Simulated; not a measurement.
# Ni2O6La2, r2SCAN: a self-consistent calculation at fixed positions

Program: an electronic-structure code (development build), plane waves with its own PAW datasets. The cell is a known structure type with other elements put in, at an estimated volume. It was generated, and needn't be a real material.

## Input

Lengths are in Å, energies in eV and positions fractional. Keys for the starting density, mixing and convergence are left out.

```yaml
crystal:
  lattice:
    - [0.0, 3.95948999, 3.95948999]
    - [3.95948999, 0.0, 3.95948999]
    - [3.95948999, 3.95948999, 0.0]
  atoms:
    - { symbol: Ni, position: [0.0, 0.0, 0.0], spin: 3.0 }
    - { symbol: Ni, position: [0.5, 0.5, 0.5], spin: 3.0 }
    - { symbol: O, position: [0.75, 0.25, 0.25] }
    - { symbol: O, position: [0.25, 0.75, 0.75] }
    - { symbol: O, position: [0.25, 0.75, 0.25] }
    - { symbol: O, position: [0.75, 0.25, 0.75] }
    - { symbol: O, position: [0.25, 0.25, 0.75] }
    - { symbol: O, position: [0.75, 0.75, 0.25] }
    - { symbol: La, position: [0.25, 0.25, 0.25] }
    - { symbol: La, position: [0.75, 0.75, 0.75] }
kpoints:
  mp_grid: { grid: [4, 4, 4], shift: [0.0, 0.0, 0.0] }
magnetization:
  spin_polarized: true
scf:
  occupations: { method: fermi_dirac, width: 0.0335 }
hamiltonian:
  pseudopotentials: { kind: paw }
  xc: r2scan
basis:
  ecutwfc: 500
```

## Result

- Free energy: -27639.7169 eV per cell, -2763.9717 eV per atom (its zero depends on the PAW datasets)
- Energy extrapolated to zero smearing: -27639.7100 eV per cell
- Valence electrons: 94
- k-points at the start of the run: 8
- Spin: collinear
- Total spin moment of the cell: about 2.0 μB

Electrons near each atom are the smooth valence density's integral over a sphere (radii in Å: Ni 1.38, O 0.95, La 1.40). The spheres may overlap, only waves up to 11 Å⁻¹ are summed, and the values aren't ionic charges. The spin moments are the program's own, from other spheres that don't overlap.

| Atom | Electrons | Spin moment, μB |
|---|---|---|
| Ni 1 | 18.09 | 1.08 |
| Ni 2 | 18.09 | 1.08 |
| O 3 | 5.67 | -0.04 |
| O 4 | 5.67 | -0.04 |
| O 5 | 5.67 | -0.04 |
| O 6 | 5.67 | -0.04 |
| O 7 | 5.67 | -0.04 |
| O 8 | 5.67 | -0.04 |
| La 9 | 7.99 | 0.00 |
| La 10 | 7.99 | 0.00 |

Long-wave Fourier components of the smooth valence density, as its integral over the cell times exp(-iG·r), in electrons:

| h k l | d, Å | Re | Im |
|---|---|---|---|
| 0 1 1 | 3.959 | 28.6 | 0.00 |
| 1 0 1 | 3.959 | 28.6 | 0.00 |
| 1 1 0 | 3.959 | 28.6 | 0.00 |
| 1 1 2 | 2.800 | 24.2 | 0.00 |
| 1 -1 0 | 2.800 | 24.2 | 0.00 |
| 0 1 -1 | 2.800 | 24.2 | 0.00 |
| 1 0 -1 | 2.800 | 24.2 | 0.00 |
| 1 2 1 | 2.800 | 24.2 | 0.00 |
| 2 1 1 | 2.800 | 24.2 | 0.00 |
| 0 0 2 | 2.286 | -2.83 | 0.00 |
| 0 2 0 | 2.286 | -2.83 | 0.00 |
| 2 0 0 | 2.286 | -2.83 | 0.00 |
| 2 2 2 | 2.286 | -2.83 | 0.00 |
| 0 2 2 | 1.980 | 41.1 | 0.00 |

This state isn't known to be the ground state.
